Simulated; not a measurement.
# Co2W2O6, PBE +U: a self-consistent calculation at fixed positions

Program: an electronic-structure code (development build), plane waves with its own PAW datasets. The cell is a known structure type with other elements put in, at an estimated volume. It was generated, and needn't be a real material.

## Input

Lengths are in Å, energies in eV and positions fractional. Keys for the starting density, mixing and convergence are left out.

```yaml
crystal:
  lattice:
    - [5.19803972, 0.0, 0.0]
    - [-2.59902036, 4.50163485, 0.0]
    - [0.0, -3.00108688, 4.794093]
  atoms:
    - { symbol: Co, position: [0.35732, 0.71464, 0.07196], spin: 3.0 }
    - { symbol: Co, position: [0.64268, 0.28536, 0.92804], spin: 3.0 }
    - { symbol: W, position: [0.14748, 0.29496, 0.44244], spin: -1.0 }
    - { symbol: W, position: [0.85252, 0.70504, 0.55756], spin: -1.0 }
    - { symbol: O, position: [0.56342, 0.51441, 0.73425] }
    - { symbol: O, position: [0.21984, 0.78326, 0.73425] }
    - { symbol: O, position: [0.95099, 0.17083, 0.73425] }
    - { symbol: O, position: [0.43658, 0.48559, 0.26575] }
    - { symbol: O, position: [0.78016, 0.21674, 0.26575] }
    - { symbol: O, position: [0.04901, 0.82917, 0.26575] }
kpoints:
  mp_grid: { grid: [4, 5, 4], shift: [0.0, 0.0, 0.0] }
magnetization:
  spin_polarized: true
scf:
  occupations: { method: fermi_dirac }
hamiltonian:
  pseudopotentials: { kind: paw }
  xc: pbe
  hubbard:
    projectors: all-electron-ortho-atomic
    sites:
      - { species: Co, l: d, u_eff: 3.22 }
      - { species: W, l: d, u_eff: 3.75 }
basis:
  ecutwfc: 420
```

## Result

- Free energy: -34414.3635 eV per cell, -3441.4364 eV per atom (its zero depends on the PAW datasets)
- Energy extrapolated to zero smearing: -34414.3557 eV per cell
- Valence electrons: 98
- k-points at the start of the run: 42
- Spin: collinear
- Total spin moment of the cell: about 2.0 μB

Electrons near each atom are the smooth valence density's integral over a sphere (radii in Å: Co 1.39, W 1.40, O 0.95). The spheres may overlap, only waves up to 11 Å⁻¹ are summed, and the values aren't ionic charges. The spin moments are the program's own, from other spheres that don't overlap.

| Atom | Electrons | Spin moment, μB |
|---|---|---|
| Co 1 | 16.20 | 2.44 |
| Co 2 | 16.20 | 2.44 |
| W 3 | 13.14 | -0.76 |
| W 4 | 13.14 | -0.76 |
| O 5 | 5.80 | 0.02 |
| O 6 | 5.80 | 0.02 |
| O 7 | 5.80 | 0.02 |
| O 8 | 5.80 | 0.02 |
| O 9 | 5.80 | 0.02 |
| O 10 | 5.80 | 0.02 |

Long-wave Fourier components of the smooth valence density, as its integral over the cell times exp(-iG·r), in electrons:

| h k l | d, Å | Re | Im |
|---|---|---|---|
| 0 0 1 | 4.794 | 3.81 | 0.00 |
| 0 1 -1 | 4.296 | -3.85 | 0.00 |
| 1 0 0 | 4.296 | -3.85 | 0.00 |
| 1 -1 0 | 4.296 | -3.85 | 0.00 |
| 0 1 0 | 3.816 | -14.2 | 0.00 |
| 1 0 -1 | 3.816 | -14.2 | 0.00 |
| 1 -1 1 | 3.816 | -14.2 | 0.00 |
| 1 -1 -1 | 2.809 | -30.9 | 0.00 |
| 0 1 -2 | 2.809 | -30.9 | 0.00 |
| 1 0 1 | 2.809 | -30.9 | 0.00 |
| 1 1 -1 | 2.599 | 23.5 | 0.00 |
| 1 -2 1 | 2.599 | 23.5 | 0.00 |
| 2 -1 0 | 2.599 | 23.5 | 0.00 |
| 0 1 1 | 2.424 | 2.97 | 0.00 |

This state isn't known to be the ground state.
